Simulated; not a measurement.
# Ge4Ba2, PBE with spin-orbit coupling: a self-consistent calculation at fixed positions

Program: an electronic-structure code (development build), plane waves with its own PAW datasets. The cell matches entry 7221343 of the Crystallography Open Database, at 1.037 times its volume per atom.

## Input

Lengths are in Å, energies in eV and positions fractional. Keys for the starting density, mixing and convergence are left out.

```yaml
crystal:
  lattice:
    - [-2.41368147, 2.41368147, 7.45867556]
    - [2.41368147, -2.41368147, 7.45867556]
    - [2.41368147, 2.41368147, -7.45867556]
  atoms:
    - { symbol: Ge, position: [0.41678, 0.41678, 0.0] }
    - { symbol: Ge, position: [0.16678, 0.66678, 0.5] }
    - { symbol: Ge, position: [0.33322, 0.83322, 0.5] }
    - { symbol: Ge, position: [0.58322, 0.58322, 0.0] }
    - { symbol: Ba, position: [0.0, 0.0, 0.0] }
    - { symbol: Ba, position: [0.75, 0.25, 0.5] }
kpoints:
  mp_grid: { grid: [4, 4, 5], shift: [0.5, 0.5, 0.0] }
magnetization:
  noncollinear: true
  spin_orbit: true
scf:
  occupations: { method: fermi_dirac }
hamiltonian:
  pseudopotentials: { kind: paw_fr }
  xc: pbe
basis:
  ecutwfc: 420
```

## Result

- Free energy: -29092.1110 eV per cell, -4848.6852 eV per atom (its zero depends on the PAW datasets)
- Energy extrapolated to zero smearing: -29092.0700 eV per cell
- Valence electrons: 76
- k-points at the start of the run: 26
- Spin: spinor wavefunctions, with every site's spin moment under 0.01 μB

Electrons near each atom are the smooth valence density's integral over a sphere (radii in Å: Ge 1.40, Ba 1.40). The spheres may overlap, only waves up to 11 Å⁻¹ are summed, and the values aren't ionic charges.

| Atom | Electrons |
|---|---|
| Ge 1 | 12.91 |
| Ge 2 | 12.91 |
| Ge 3 | 12.91 |
| Ge 4 | 12.91 |
| Ba 5 | 7.40 |
| Ba 6 | 7.40 |

Long-wave Fourier components of the smooth valence density, as its integral over the cell times exp(-iG·r), in electrons:

| h k l | d, Å | Re | Im |
|---|---|---|---|
| 0 1 0 | 4.593 | -14.3 | 14.3 |
| 0 1 -1 | 4.593 | -14.3 | -14.3 |
| 1 0 0 | 4.593 | -14.3 | -14.3 |
| 1 0 -1 | 4.593 | -14.3 | 14.3 |
| 2 2 -2 | 3.729 | -12.1 | 0.00 |
| 1 2 -1 | 3.464 | 4.20 | 4.20 |
| 1 2 -2 | 3.464 | 4.20 | -4.20 |
| 2 1 -2 | 3.464 | 4.20 | 4.20 |
| 2 1 -1 | 3.464 | 4.20 | -4.20 |
| 0 2 -1 | 3.104 | 27.0 | 0.00 |
| 1 1 0 | 3.104 | 27.0 | 0.00 |
| 1 1 -2 | 3.104 | 27.0 | 0.00 |
| 2 0 -1 | 3.104 | 27.0 | 0.00 |
| 2 3 -2 | 2.538 | 17.4 | -17.4 |

This state isn't known to be the ground state.
